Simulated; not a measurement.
# PbCd4P3, PBE: a self-consistent calculation at fixed positions

Program: an electronic-structure code (development build), plane waves with its own PAW datasets. The cell is a known structure type with other elements put in, then strained and with its atoms displaced. It was generated, and needn't be a real material.

## Input

Lengths are in Å, energies in eV and positions fractional. Keys for the starting density, mixing and convergence are left out.

```yaml
crystal:
  lattice:
    - [4.205223, -0.054058, -0.163403]
    - [-2.149427, 3.652843, 0.17915]
    - [-2.567886, 1.54529, 12.537493]
  atoms:
    - { symbol: Pb, position: [0.486851, 0.52555, 0.499329] }
    - { symbol: Cd, position: [0.083624, 0.897114, 0.257752] }
    - { symbol: Cd, position: [0.840164, 0.0096, 0.726226] }
    - { symbol: Cd, position: [0.271725, 0.667608, 0.920388] }
    - { symbol: Cd, position: [0.687171, 0.32879, 0.114076] }
    - { symbol: P, position: [0.180999, 0.869263, 0.703662] }
    - { symbol: P, position: [0.851277, 0.267272, 0.3032] }
    - { symbol: P, position: [0.017093, 0.04507, 0.993925] }
kpoints:
  mp_grid: { grid: [5, 5, 2], shift: [0.0, 0.5, 0.0] }
magnetization:
  spin_polarized: false
scf:
  occupations: { method: fermi_dirac }
  lower_state_search: "off"
hamiltonian:
  pseudopotentials: { kind: paw }
  xc: pbe
basis:
  ecutwfc: 420
```

## Result

- Free energy: -47187.1962 eV per cell, -5898.3995 eV per atom (its zero depends on the PAW datasets)
- Energy extrapolated to zero smearing: -47187.1688 eV per cell
- Valence electrons: 109
- k-points at the start of the run: 26
- Spin: not polarised

Electrons near each atom are the smooth valence density's integral over a sphere (radii in Å: Pb 1.40, Cd 1.40, P 1.39). The spheres may overlap, only waves up to 11 Å⁻¹ are summed, and the values aren't ionic charges.

| Atom | Electrons |
|---|---|
| Pb 1 | 11.81 |
| Cd 2 | 18.97 |
| Cd 3 | 19.27 |
| Cd 4 | 18.86 |
| Cd 5 | 18.85 |
| P 6 | 5.45 |
| P 7 | 4.76 |
| P 8 | 4.57 |

Long-wave Fourier components of the smooth valence density, as its integral over the cell times exp(-iG·r), in electrons:

| h k l | d, Å | Re | Im |
|---|---|---|---|
| 0 0 1 | 12.384 | 16.3 | -3.44 |
| 0 0 2 | 6.192 | -13.6 | -5.53 |
| 0 0 3 | 4.128 | -0.23 | 3.89 |
| 1 -1 -1 | 3.682 | 11.4 | -6.60 |
| 0 1 1 | 3.589 | -13.0 | 5.27 |
| 0 1 0 | 3.587 | 7.53 | 7.92 |
| 1 0 0 | 3.565 | 9.46 | 2.74 |
| 1 0 -1 | 3.555 | 2.10 | -1.23 |
| 1 -1 0 | 3.538 | -0.47 | -1.83 |
| 1 -1 -2 | 3.521 | 8.84 | 10.7 |
| 0 1 2 | 3.322 | -58.5 | -4.88 |
| 0 1 -1 | 3.318 | 4.22 | -6.08 |
| 1 0 1 | 3.310 | 2.09 | -5.80 |
| 1 0 -2 | 3.286 | -56.0 | -13.9 |

This state isn't known to be the ground state.
